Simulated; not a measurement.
# Lu2Si2Al, r2SCAN: a self-consistent calculation at fixed positions

Program: an electronic-structure code (development build), plane waves with its own PAW datasets. The cell is a known structure type with other elements put in, at an estimated volume, with no exact symmetry. It was generated, and needn't be a real material.

## Input

Lengths are in Å, energies in eV and positions fractional. Keys for the starting density, mixing and convergence are left out.

```yaml
crystal:
  lattice:
    - [-0.02093021, -0.00158538, 3.97028415]
    - [4.11354529, -2.82265933, 1.96425115]
    - [4.13295577, 2.82039961, -2.0082768]
  atoms:
    - { symbol: Lu, position: [0.514804, 0.703365, 0.718888] }
    - { symbol: Lu, position: [0.497708, 0.291677, 0.291814] }
    - { symbol: Si, position: [0.815394, 0.710178, 0.313198] }
    - { symbol: Si, position: [0.226023, 0.284842, 0.705805] }
    - { symbol: Al, position: [0.997412, 0.00532, 0.004419] }
kpoints:
  mp_grid: { grid: [6, 4, 4], shift: [0.0, 0.5, 0.0] }
magnetization:
  spin_polarized: false
scf:
  occupations: { method: methfessel_paxton, width: 0.1052 }
  lower_state_search: "off"
hamiltonian:
  pseudopotentials: { kind: paw }
  xc: r2scan
basis:
  ecutwfc: 500
```

## Result

- Free energy: -31309.5154 eV per cell, -6261.9031 eV per atom (its zero depends on the PAW datasets)
- Energy extrapolated to zero smearing: -31309.5151 eV per cell
- Valence electrons: 61
- k-points at the start of the run: 48
- Spin: not polarised

Electrons near each atom are the smooth valence density's integral over a sphere (radii in Å: Lu 1.40, Si 1.40, Al 1.40). The spheres may overlap, only waves up to 11 Å⁻¹ are summed, and the values aren't ionic charges.

| Atom | Electrons |
|---|---|
| Lu 1 | 22.99 |
| Lu 2 | 22.99 |
| Si 3 | 3.65 |
| Si 4 | 3.67 |
| Al 5 | 2.22 |

Long-wave Fourier components of the smooth valence density, as its integral over the cell times exp(-iG·r), in electrons:

| h k l | d, Å | Re | Im |
|---|---|---|---|
| 0 1 0 | 4.657 | -11.0 | -0.25 |
| 0 0 1 | 4.655 | -9.57 | 0.37 |
| 0 1 1 | 4.123 | -29.7 | 0.37 |
| 1 0 -1 | 3.592 | 8.12 | 0.24 |
| 1 1 0 | 3.562 | 5.98 | 0.18 |
| 1 1 -1 | 3.248 | -34.4 | -0.40 |
| 1 0 0 | 3.245 | -34.4 | 1.33 |
| 0 1 -1 | 2.821 | 31.8 | 1.49 |
| 1 0 -2 | 2.562 | 27.6 | 0.76 |
| 1 -1 -1 | 2.561 | 26.6 | -0.57 |
| 1 2 0 | 2.541 | 27.3 | -0.25 |
| 1 1 1 | 2.539 | 28.2 | -1.67 |
| 0 2 1 | 2.472 | 21.2 | -0.06 |
| 0 1 2 | 2.470 | 19.8 | -1.00 |

This state isn't known to be the ground state.
